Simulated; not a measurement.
# Re2O6, a composed functional: a self-consistent calculation at fixed positions

Program: an electronic-structure code (development build), plane waves with its own PAW datasets. The cell matches entry 1529828 of the Crystallography Open Database, at 1.030 times its volume per atom.

## Input

Lengths are in Å, energies in eV and positions fractional. Keys for the starting density, mixing and convergence are left out.

```yaml
crystal:
  lattice:
    - [2.448326, 4.240624, 0.0]
    - [-2.448326, 4.240624, 0.0]
    - [0.0, 0.0, 4.524959]
  atoms:
    - { symbol: Re, position: [0.3333, 0.3334, 0.25] }
    - { symbol: Re, position: [0.6666, 0.6667, 0.75] }
    - { symbol: O, position: [0.3333, 0.6667, 0.0] }
    - { symbol: O, position: [0.3333, 0.0, 0.5] }
    - { symbol: O, position: [0.0, 0.3333, 0.0] }
    - { symbol: O, position: [0.6667, 0.3333, 0.5] }
    - { symbol: O, position: [0.6667, 0.0, 0.0] }
    - { symbol: O, position: [0.0, 0.6667, 0.5] }
kpoints:
  mp_grid: { grid: [3, 3, 2], shift: [0, 0, 0] }
magnetization:
  spin_polarized: false
scf:
  occupations: { method: fermi_dirac, width: 0.015 }
hamiltonian:
  pseudopotentials: { kind: paw }
  xc:
    exchange: pbe
    correlation: pbe
    exx: { coeff: 0.389, omega: 0.264 }
basis:
  ecutwfc: 420
```

## Result

The hybrid ran on the mesh above. Its free energy and density were then corrected to a 4×4×4 mesh, by adding the change that a PBE run showed between the two meshes.

- Free energy: -25134.2441 eV per cell, -3141.7805 eV per atom (its zero depends on the PAW datasets)
- Valence electrons: 66
- k-points at the start of the run: 8
- Spin: not polarised

Electrons near each atom are the smooth valence density's integral over a sphere (radii in Å: Re 1.40, O 0.95). The spheres may overlap, only waves up to 11 Å⁻¹ are summed, and the values aren't ionic charges.

| Atom | Electrons |
|---|---|
| Re 1 | 13.88 |
| Re 2 | 13.88 |
| O 3 | 5.68 |
| O 4 | 5.68 |
| O 5 | 5.68 |
| O 6 | 5.68 |
| O 7 | 5.68 |
| O 8 | 5.68 |

Long-wave Fourier components of the smooth valence density, as the integral over the cell of the density times exp(-iG·r), in electrons:

| h k l | d, Å | Re | Im |
|---|---|---|---|
| 0 1 0 | 4.241 | -10.3 | 0.00 |
| 1 0 0 | 4.241 | -10.3 | 0.00 |
| 1 1 0 | 4.241 | -10.3 | 0.00 |
| 0 1 1 | 3.094 | -14.0 | 0.01 |
| 0 1 -1 | 3.094 | 13.9 | -0.01 |
| 1 0 1 | 3.094 | -14.0 | -0.01 |
| 1 0 -1 | 3.094 | 13.9 | 0.01 |
| 1 1 1 | 3.094 | 14.0 | 0.00 |
| 1 1 -1 | 3.094 | -13.9 | 0.00 |
| 1 -1 0 | 2.448 | 1.14 | 0.01 |
| 1 2 0 | 2.448 | 1.13 | -0.01 |
| 2 1 0 | 2.448 | 1.13 | 0.01 |
| 0 0 2 | 2.263 | 9.90 | 0.00 |
| 1 -1 1 | 2.153 | 0.00 | 17.1 |

This state isn't known to be the ground state.
